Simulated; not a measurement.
# YOs3, HSE06: a self-consistent calculation at fixed positions

Program: an electronic-structure code (development build), plane waves with its own PAW datasets. The cell is a known structure type with other elements put in, at an estimated volume. It was generated, and needn't be a real material.

## Input

Lengths are in Å, energies in eV and positions fractional. Keys for the starting density, mixing and convergence are left out.

```yaml
crystal:
  lattice:
    - [4.047001, 0.0, 0.0]
    - [0.0, 4.047001, 0.0]
    - [0.0, 0.0, 4.047001]
  atoms:
    - { symbol: "Y", position: [0.0, 0.0, 0.0] }
    - { symbol: Os, position: [0.0, 0.5, 0.5] }
    - { symbol: Os, position: [0.5, 0.0, 0.5] }
    - { symbol: Os, position: [0.5, 0.5, 0.0] }
kpoints:
  mp_grid: { grid: [3, 3, 3], shift: [0, 0, 0] }
magnetization:
  spin_polarized: false
scf:
  occupations: { method: fermi_dirac, width: 0.017 }
hamiltonian:
  pseudopotentials: { kind: paw }
  xc: hse06
basis:
  ecutwfc: 420
```

## Result

The hybrid ran on the mesh above. Its free energy and density were then corrected to a 5×5×5 mesh, by adding the change that a PBE run showed between the two meshes.

- Free energy: -38006.5782 eV per cell, -9501.6446 eV per atom (its zero depends on the PAW datasets)
- Valence electrons: 59
- k-points at the start of the run: 4
- Spin: not polarised

Electrons near each atom are the smooth valence density's integral over a sphere (radii in Å: Y 1.40, Os 1.40). The spheres may overlap, only waves up to 11 Å⁻¹ are summed, and the values aren't ionic charges.

| Atom | Electrons |
|---|---|
| Y 1 | 9.40 |
| Os 2 | 14.88 |
| Os 3 | 14.88 |
| Os 4 | 14.88 |

Long-wave Fourier components of the smooth valence density, as its integral over the cell times exp(-iG·r), in electrons:

| h k l | d, Å | Re | Im |
|---|---|---|---|
| 0 0 1 | 4.047 | -4.37 | 0.00 |
| 0 1 0 | 4.047 | -4.37 | 0.00 |
| 1 0 0 | 4.047 | -4.37 | 0.00 |
| 0 1 1 | 2.862 | -3.68 | 0.00 |
| 0 1 -1 | 2.862 | -3.68 | 0.00 |
| 1 0 1 | 2.862 | -3.68 | 0.00 |
| 1 0 -1 | 2.862 | -3.68 | 0.00 |
| 1 1 0 | 2.862 | -3.68 | 0.00 |
| 1 -1 0 | 2.862 | -3.68 | 0.00 |
| 1 1 1 | 2.337 | 23.5 | 0.00 |
| 1 1 -1 | 2.337 | 23.5 | 0.00 |
| 1 -1 1 | 2.337 | 23.5 | 0.00 |
| 1 -1 -1 | 2.337 | 23.5 | 0.00 |
| 0 0 2 | 2.023 | 18.4 | 0.00 |

This state isn't known to be the ground state.
